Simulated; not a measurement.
# K4N4C4S4, PBE: a self-consistent calculation at fixed positions

Program: an electronic-structure code (development build), plane waves with its own PAW datasets. The cell is strained, with displaced atoms. It was generated, and needn't be a real material.

## Input

Lengths are in Å, energies in eV and positions fractional. Keys for the starting density, mixing and convergence are left out.

```yaml
crystal:
  lattice:
    - [6.599899, 0.074814, -0.183011]
    - [0.085149, 7.955001, -0.248235]
    - [-0.182324, -0.217288, 6.820027]
  atoms:
    - { symbol: K, position: [0.203563, 0.009382, 0.749838] }
    - { symbol: K, position: [0.7917, 0.498481, 0.269526] }
    - { symbol: K, position: [0.790076, 0.994989, 0.251352] }
    - { symbol: K, position: [0.212569, 0.499564, 0.747835] }
    - { symbol: "N", position: [0.084081, 0.254005, 0.400903] }
    - { symbol: "N", position: [0.916227, 0.247121, 0.903502] }
    - { symbol: "N", position: [0.088094, 0.751659, 0.101598] }
    - { symbol: "N", position: [0.92047, 0.739399, 0.603599] }
    - { symbol: C, position: [0.210403, 0.253262, 0.28671] }
    - { symbol: C, position: [0.791397, 0.248072, 0.783216] }
    - { symbol: C, position: [0.202769, 0.750064, 0.230442] }
    - { symbol: C, position: [0.783799, 0.753806, 0.715947] }
    - { symbol: S, position: [0.38666, 0.25409, 0.08525] }
    - { symbol: S, position: [0.620394, 0.25588, 0.592556] }
    - { symbol: S, position: [0.378794, 0.74452, 0.400027] }
    - { symbol: S, position: [0.623504, 0.745058, 0.91735] }
kpoints:
  mp_grid: { grid: [3, 3, 3], shift: [0.0, 0.5, 0.5] }
magnetization:
  spin_polarized: false
scf:
  occupations: { method: fermi_dirac, width: 0.0347 }
  lower_state_search: "off"
hamiltonian:
  pseudopotentials: { kind: paw }
  xc: pbe
basis:
  ecutwfc: 420
```

## Result

- Free energy: -12304.2241 eV per cell, -769.0140 eV per atom (its zero depends on the PAW datasets)
- Energy extrapolated to zero smearing: -12304.2241 eV per cell
- Valence electrons: 96
- k-points at the start of the run: 14
- Spin: not polarised

Electrons near each atom are the smooth valence density's integral over a sphere (radii in Å: K 1.40, N 1.02, C 1.06, S 1.32). The spheres may overlap, only waves up to 11 Å⁻¹ are summed, and the values aren't ionic charges.

| Atom | Electrons |
|---|---|
| K 1 | 7.82 |
| K 2 | 7.81 |
| K 3 | 7.82 |
| K 4 | 7.81 |
| N 5 | 5.30 |
| N 6 | 5.41 |
| N 7 | 5.42 |
| N 8 | 5.20 |
| C 9 | 4.59 |
| C 10 | 4.97 |
| C 11 | 5.11 |
| C 12 | 4.49 |
| S 13 | 5.33 |
| S 14 | 5.60 |
| S 15 | 5.76 |
| S 16 | 5.41 |

Long-wave Fourier components of the smooth valence density, as its integral over the cell times exp(-iG·r), in electrons:

| h k l | d, Å | Re | Im |
|---|---|---|---|
| 0 1 0 | 7.942 | -0.96 | -0.30 |
| 0 0 1 | 6.803 | -0.94 | -0.27 |
| 1 0 0 | 6.592 | 12.6 | 0.07 |
| 0 1 -1 | 5.333 | 0.19 | -0.04 |
| 1 1 0 | 5.122 | 0.24 | 0.34 |
| 1 -1 0 | 5.024 | 0.71 | 0.06 |
| 0 1 1 | 5.015 | 2.56 | -0.04 |
| 1 0 -1 | 4.865 | -3.58 | -0.46 |
| 1 0 1 | 4.612 | 2.48 | -0.09 |
| 1 1 -1 | 4.262 | -0.11 | 0.83 |
| 1 -1 -1 | 4.044 | 0.61 | -0.20 |
| 1 -1 1 | 4.039 | 1.00 | 1.63 |
| 0 2 0 | 3.971 | -17.7 | -0.43 |
| 1 1 1 | 3.940 | 0.52 | 0.39 |

This state isn't known to be the ground state.
